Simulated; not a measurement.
# Se6Co2Tb2, PBE +U: a self-consistent calculation at fixed positions

Program: an electronic-structure code (development build), plane waves with its own PAW datasets. The cell is a known structure type with other elements put in, at an estimated volume. It was generated, and needn't be a real material.

## Input

Lengths are in Å, energies in eV and positions fractional. Keys for the starting density, mixing and convergence are left out.

```yaml
crystal:
  lattice:
    - [3.99928857, 0.0, 0.0]
    - [1.99964479, -6.46285492, 0.0]
    - [0.0, 0.0, -9.30691816]
  atoms:
    - { symbol: Se, position: [0.08702, 0.82596, 0.75] }
    - { symbol: Se, position: [0.91298, 0.17404, 0.25] }
    - { symbol: Co, position: [0.0, 0.0, 0.0], spin: 3.0 }
    - { symbol: Co, position: [0.0, 0.0, 0.5], spin: 3.0 }
    - { symbol: Tb, position: [0.74949, 0.50102, 0.75], spin: 6.0 }
    - { symbol: Tb, position: [0.25051, 0.49898, 0.25], spin: 6.0 }
    - { symbol: Se, position: [0.35334, 0.29332, 0.93962] }
    - { symbol: Se, position: [0.64666, 0.70668, 0.43962] }
    - { symbol: Se, position: [0.64666, 0.70668, 0.06038] }
    - { symbol: Se, position: [0.35334, 0.29332, 0.56038] }
kpoints:
  mp_grid: { grid: [5, 3, 2], shift: [0.0, 0.5, 0.0] }
magnetization:
  spin_polarized: true
scf:
  occupations: { method: fermi_dirac, width: 0.0808 }
hamiltonian:
  pseudopotentials: { kind: paw }
  xc: pbe
  hubbard:
    projectors: all-electron-ortho-atomic
    sites: [{ species: Co, l: d, u: 7.34, j: 0.61 }]
basis:
  ecutwfc: 420
```

## Result

- Free energy: -62959.2036 eV per cell, -6295.9204 eV per atom (its zero depends on the PAW datasets)
- Energy extrapolated to zero smearing: -62959.0643 eV per cell
- Valence electrons: 168
- k-points at the start of the run: 16 (the crystal's symmetry wasn't imposed)
- Spin: collinear
- Total spin moment of the cell: about 7.1 μB

Electrons near each atom are the smooth valence density's integral over a sphere (radii in Å: Se 1.40, Co 1.39, Tb 1.40). The spheres may overlap, only waves up to 11 Å⁻¹ are summed, and the values aren't ionic charges. The spin moments are the program's own, from other spheres that don't overlap.

| Atom | Electrons | Spin moment, μB |
|---|---|---|
| Se 1 | 15.07 | 0.06 |
| Se 2 | 15.07 | 0.06 |
| Co 3 | 15.81 | -2.70 |
| Co 4 | 15.81 | -2.70 |
| Tb 5 | 16.60 | 5.93 |
| Tb 6 | 16.60 | 5.93 |
| Se 7 | 14.94 | 0.09 |
| Se 8 | 14.94 | 0.09 |
| Se 9 | 14.94 | 0.09 |
| Se 10 | 14.94 | 0.09 |

Long-wave Fourier components of the smooth valence density, as its integral over the cell times exp(-iG·r), in electrons:

| h k l | d, Å | Re | Im |
|---|---|---|---|
| 0 1 0 | 6.463 | -4.09 | 0.00 |
| 0 1 1 | 5.309 | -5.16 | 0.00 |
| 0 1 -1 | 5.309 | 5.16 | 0.00 |
| 0 0 2 | 4.654 | 11.6 | 0.00 |
| 1 1 0 | 3.821 | 18.4 | 0.00 |
| 1 0 0 | 3.821 | 18.4 | 0.00 |
| 0 1 2 | 3.776 | 32.9 | 0.00 |
| 0 1 -2 | 3.776 | 32.9 | 0.00 |
| 1 1 1 | 3.534 | -1.04 | 0.00 |
| 1 1 -1 | 3.534 | 1.04 | 0.00 |
| 1 0 1 | 3.534 | 1.05 | 0.00 |
| 1 0 -1 | 3.534 | -1.05 | 0.00 |
| 0 2 0 | 3.231 | -2.31 | 0.00 |
| 0 2 1 | 3.053 | -26.1 | 0.00 |

This state isn't known to be the ground state. An open f shell has many self-consistent states, and a run often ends in a higher one.
